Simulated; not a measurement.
# YF6LiCs2, revPBE: a self-consistent calculation at fixed positions

Program: an electronic-structure code (development build), plane waves with its own PAW datasets. The cell is a known structure type with other elements put in, at an estimated volume. It was generated, and needn't be a real material.

## Input

Lengths are in Å, energies in eV and positions fractional. Keys for the starting density, mixing and convergence are left out.

```yaml
crystal:
  lattice:
    - [0.0, 4.541947, 4.541947]
    - [4.541947, 0.0, 4.541947]
    - [4.541947, 4.541947, 0.0]
  atoms:
    - { symbol: "Y", position: [0.0, 0.0, 0.0] }
    - { symbol: F, position: [0.74954, 0.25046, 0.25046] }
    - { symbol: F, position: [0.25046, 0.74954, 0.25046] }
    - { symbol: F, position: [0.25046, 0.74954, 0.74954] }
    - { symbol: F, position: [0.74954, 0.25046, 0.74954] }
    - { symbol: F, position: [0.25046, 0.25046, 0.74954] }
    - { symbol: F, position: [0.74954, 0.74954, 0.25046] }
    - { symbol: Li, position: [0.5, 0.5, 0.5] }
    - { symbol: Cs, position: [0.25, 0.25, 0.25] }
    - { symbol: Cs, position: [0.75, 0.75, 0.75] }
kpoints:
  mp_grid: { grid: [4, 4, 4], shift: [0.0, 0.0, 0.0] }
magnetization:
  spin_polarized: false
scf:
  occupations: { method: gaussian, width: 0.0172 }
  lower_state_search: "off"
hamiltonian:
  pseudopotentials: { kind: paw }
  xc: revpbe
basis:
  ecutwfc: 420
```

## Result

- Free energy: -20289.4665 eV per cell, -2028.9466 eV per atom (its zero depends on the PAW datasets)
- Energy extrapolated to zero smearing: -20289.4665 eV per cell
- Valence electrons: 74
- k-points at the start of the run: 8
- Spin: not polarised

Electrons near each atom are the smooth valence density's integral over a sphere (radii in Å: Y 1.40, F 0.96, Li 1.40, Cs 1.40). The spheres may overlap, only waves up to 11 Å⁻¹ are summed, and the values aren't ionic charges.

| Atom | Electrons |
|---|---|
| Y 1 | 8.82 |
| F 2 | 6.70 |
| F 3 | 6.70 |
| F 4 | 6.70 |
| F 5 | 6.70 |
| F 6 | 6.70 |
| F 7 | 6.70 |
| Li 8 | 2.53 |
| Cs 9 | 6.72 |
| Cs 10 | 6.72 |

Long-wave Fourier components of the smooth valence density, as its integral over the cell times exp(-iG·r), in electrons:

| h k l | d, Å | Re | Im |
|---|---|---|---|
| 0 0 1 | 5.245 | 5.56 | 0.00 |
| 0 1 0 | 5.245 | 5.56 | 0.00 |
| 1 0 0 | 5.245 | 5.56 | 0.00 |
| 1 1 1 | 5.245 | 5.56 | 0.00 |
| 0 1 1 | 4.542 | 11.7 | 0.00 |
| 1 0 1 | 4.542 | 11.7 | 0.00 |
| 1 1 0 | 4.542 | 11.7 | 0.00 |
| 0 1 -1 | 3.212 | 2.83 | 0.00 |
| 1 0 -1 | 3.212 | 2.83 | 0.00 |
| 1 1 2 | 3.212 | 2.83 | 0.00 |
| 1 -1 0 | 3.212 | 2.83 | 0.00 |
| 1 2 1 | 3.212 | 2.83 | 0.00 |
| 2 1 1 | 3.212 | 2.83 | 0.00 |
| 1 1 -1 | 2.739 | 3.04 | 0.00 |

This state isn't known to be the ground state.
